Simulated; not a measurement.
# CoS4Pd2, PBEsol with spin-orbit coupling: a self-consistent calculation at fixed positions

Program: an electronic-structure code (development build), plane waves with its own PAW datasets. The cell is a known structure type with other elements put in, then strained and with its atoms displaced. It was generated, and needn't be a real material.

## Input

Lengths are in Å, energies in eV and positions fractional. Keys for the starting density, mixing and convergence are left out.

```yaml
crystal:
  lattice:
    - [0.061196, 3.258956, 0.038712]
    - [3.546403, -1.499501, 4.883788]
    - [2.731883, -0.007745, -4.883007]
  atoms:
    - { symbol: Co, position: [0.155954, 0.995357, 0.029453], spin: 3, spin_axis: [0.48825, -0.00138, -0.8727] }
    - { symbol: S, position: [0.424565, 0.689196, 0.989457] }
    - { symbol: S, position: [0.706299, 0.271033, 0.963408] }
    - { symbol: S, position: [0.099087, 0.200575, 0.407046] }
    - { symbol: S, position: [0.945057, 0.790676, 0.555331] }
    - { symbol: Pd, position: [0.182124, 0.487172, 0.337654], spin: 1, spin_axis: [0.48825, -0.00138, -0.8727] }
    - { symbol: Pd, position: [0.716502, 0.489676, 0.673634], spin: 1, spin_axis: [0.48825, -0.00138, -0.8727] }
kpoints:
  mp_grid: { grid: [6, 3, 4], shift: [0.0, 0.5, 0.0] }
magnetization:
  noncollinear: true
  spin_orbit: true
scf:
  occupations: { method: cold, width: 0.0382 }
hamiltonian:
  pseudopotentials: { kind: paw_fr }
  xc: pbesol
basis:
  ecutwfc: 420
```

## Result

- Free energy: -22447.5999 eV per cell, -3206.8000 eV per atom (its zero depends on the PAW datasets)
- Energy extrapolated to zero smearing: -22447.6000 eV per cell
- Valence electrons: 77
- k-points at the start of the run: 72
- Spin: spinor wavefunctions, with every site's spin moment under 0.01 μB

Electrons near each atom are the smooth valence density's integral over a sphere (radii in Å: Co 1.39, S 1.32, Pd 1.40). The spheres may overlap, only waves up to 11 Å⁻¹ are summed, and the values aren't ionic charges.

| Atom | Electrons |
|---|---|
| Co 1 | 17.18 |
| S 2 | 5.66 |
| S 3 | 5.37 |
| S 4 | 6.29 |
| S 5 | 5.67 |
| Pd 6 | 18.37 |
| Pd 7 | 18.17 |

Long-wave Fourier components of the smooth valence density, as its integral over the cell times exp(-iG·r), in electrons:

| h k l | d, Å | Re | Im |
|---|---|---|---|
| 0 1 0 | 5.511 | -15.4 | -2.02 |
| 0 0 1 | 5.084 | 0.72 | -1.89 |
| 0 1 -1 | 4.891 | 28.2 | 4.72 |
| 1 0 0 | 3.162 | 11.3 | -9.17 |
| 0 1 1 | 3.140 | 19.7 | -2.40 |
| 1 -1 0 | 3.085 | 5.44 | -10.4 |
| 0 2 -1 | 3.005 | 1.50 | 0.15 |
| 1 0 -1 | 2.820 | 20.5 | -0.43 |
| 1 -1 1 | 2.808 | 20.5 | -6.18 |
| 0 1 -2 | 2.794 | 17.5 | 7.20 |
| 0 2 0 | 2.756 | 26.0 | 2.66 |
| 1 0 1 | 2.568 | -19.4 | -15.1 |
| 0 0 2 | 2.542 | 5.98 | -1.89 |
| 1 1 -1 | 2.525 | -1.02 | -16.5 |

This state isn't known to be the ground state.
